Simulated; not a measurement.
# Tl2Au2P2Se6, PBEsol: a self-consistent calculation at fixed positions

Program: an electronic-structure code (development build), plane waves with its own PAW datasets. The cell is strained, with displaced atoms. It was generated, and needn't be a real material.

## Input

Lengths are in Å, energies in eV and positions fractional. Keys for the starting density, mixing and convergence are left out.

```yaml
crystal:
  lattice:
    - [6.449173, 3.481113, -0.024306]
    - [6.509898, -3.584813, 0.146416]
    - [-2.091826, -3.3452, -7.405737]
  atoms:
    - { symbol: Tl, position: [0.055816, 0.267013, 0.771009] }
    - { symbol: Tl, position: [0.936271, 0.701623, 0.220494] }
    - { symbol: Au, position: [0.242302, 0.734355, 0.009451] }
    - { symbol: Au, position: [0.743565, 0.242145, 0.997882] }
    - { symbol: P, position: [0.367673, 0.017596, 0.346853] }
    - { symbol: P, position: [0.62067, 0.945117, 0.651622] }
    - { symbol: Se, position: [0.426542, 0.223374, 0.194056] }
    - { symbol: Se, position: [0.575324, 0.75544, 0.826662] }
    - { symbol: Se, position: [0.982754, 0.824855, 0.664017] }
    - { symbol: Se, position: [0.547963, 0.679172, 0.342289] }
    - { symbol: Se, position: [0.998575, 0.182237, 0.329887] }
    - { symbol: Se, position: [0.487001, 0.302764, 0.671197] }
kpoints:
  mp_grid: { grid: [4, 3, 3], shift: [0.5, 0.0, 0.0] }
magnetization:
  spin_polarized: false
scf:
  occupations: { method: fermi_dirac }
  lower_state_search: "off"
hamiltonian:
  pseudopotentials: { kind: paw }
  xc: pbesol
basis:
  ecutwfc: 420
```

## Result

- Free energy: -82631.4981 eV per cell, -6885.9582 eV per atom (its zero depends on the PAW datasets)
- Energy extrapolated to zero smearing: -82631.4910 eV per cell
- Valence electrons: 170
- k-points at the start of the run: 18
- Spin: not polarised

Electrons near each atom are the smooth valence density's integral over a sphere (radii in Å: Tl 1.40, Au 1.40, P 1.39, Se 1.40). The spheres may overlap, only waves up to 11 Å⁻¹ are summed, and the values aren't ionic charges.

| Atom | Electrons |
|---|---|
| Tl 1 | 11.10 |
| Tl 2 | 11.11 |
| Au 3 | 17.67 |
| Au 4 | 17.74 |
| P 5 | 4.91 |
| P 6 | 4.72 |
| Se 7 | 14.85 |
| Se 8 | 14.88 |
| Se 9 | 14.97 |
| Se 10 | 15.09 |
| Se 11 | 15.03 |
| Se 12 | 14.98 |

Long-wave Fourier components of the smooth valence density, as its integral over the cell times exp(-iG·r), in electrons:

| h k l | d, Å | Re | Im |
|---|---|---|---|
| 0 0 1 | 7.465 | 15.7 | -1.14 |
| 1 1 0 | 6.218 | 16.4 | 0.75 |
| 0 1 0 | 6.082 | 6.58 | -0.37 |
| 1 0 -1 | 5.878 | 2.22 | -0.73 |
| 1 1 -1 | 5.617 | 30.0 | 0.24 |
| 1 0 0 | 5.486 | -9.91 | 5.08 |
| 0 1 1 | 5.355 | -10.1 | 2.21 |
| 0 1 -1 | 4.261 | 1.38 | -0.61 |
| 1 1 1 | 4.228 | 7.26 | 5.71 |
| 1 0 -2 | 4.064 | 7.89 | 2.91 |
| 0 0 2 | 3.732 | -30.4 | 0.53 |
| 1 2 0 | 3.712 | 6.18 | -1.82 |
| 1 0 1 | 3.691 | -9.20 | -1.76 |
| 1 1 -2 | 3.691 | -23.5 | 2.67 |

This state isn't known to be the ground state.
